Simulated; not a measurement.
# Cu, a composed functional: a self-consistent calculation at fixed positions

Program: an electronic-structure code (development build), plane waves with its own PAW datasets. The system is an isolated atom, molecule or cluster in a periodic box.

## Input

Lengths are in Å, energies in eV and positions fractional. Keys for the starting density, mixing and convergence are left out.

```yaml
crystal:
  lattice:
    - [10.724701, 0.0, 0.0]
    - [0.0, 11.050181, 0.0]
    - [0.0, 0.0, 10.139838]
  atoms:
    - { symbol: Cu, position: [0.694828, 0.515124, 0.402985] }
kpoints:
  mp_grid: { grid: [1, 1, 1], shift: [0.0, 0.0, 0.0] }
magnetization:
  spin_polarized: false
scf:
  occupations: { method: gaussian, width: 0.0973 }
  lower_state_search: "off"
hamiltonian:
  pseudopotentials: { kind: paw }
  xc: { exchange: rpbe, correlation: pbe }
basis:
  ecutwfc: 420
```

## Result

- Free energy: -6627.1449 eV per cell, -6627.1449 eV per atom (its zero depends on the PAW datasets)
- Energy extrapolated to zero smearing: -6627.1174 eV per cell
- Valence electrons: 19
- k-points at the start of the run: 1
- Spin: not polarised

Electrons near each atom are the smooth valence density's integral over a sphere (radii in Å: Cu 1.40). The spheres may overlap, only waves up to 11 Å⁻¹ are summed, and the values aren't ionic charges.

| Atom | Electrons |
|---|---|
| Cu 1 | 17.90 |

Long-wave Fourier components of the smooth valence density, as its integral over the cell times exp(-iG·r), in electrons:

| h k l | d, Å | Re | Im |
|---|---|---|---|
| 0 1 0 | 11.050 | -18.4 | 1.76 |
| 1 0 0 | 10.725 | -6.29 | 17.4 |
| 0 0 1 | 10.140 | -15.1 | -10.6 |
| 1 1 0 | 7.696 | 4.50 | -17.5 |
| 1 -1 0 | 7.696 | 7.73 | -16.3 |
| 0 1 1 | 7.471 | 15.7 | 8.87 |
| 0 1 -1 | 7.471 | 13.7 | -11.7 |
| 1 0 1 | 7.368 | 14.7 | -10.4 |
| 1 0 -1 | 7.368 | -4.68 | -17.4 |
| 1 1 1 | 6.130 | -13.4 | 11.5 |
| 1 1 -1 | 6.130 | 6.17 | 16.5 |
| 1 -1 1 | 6.130 | -15.3 | 8.75 |
| 1 -1 -1 | 6.130 | 2.94 | 17.4 |
| 0 2 0 | 5.525 | 17.0 | -3.28 |

This state isn't known to be the ground state.
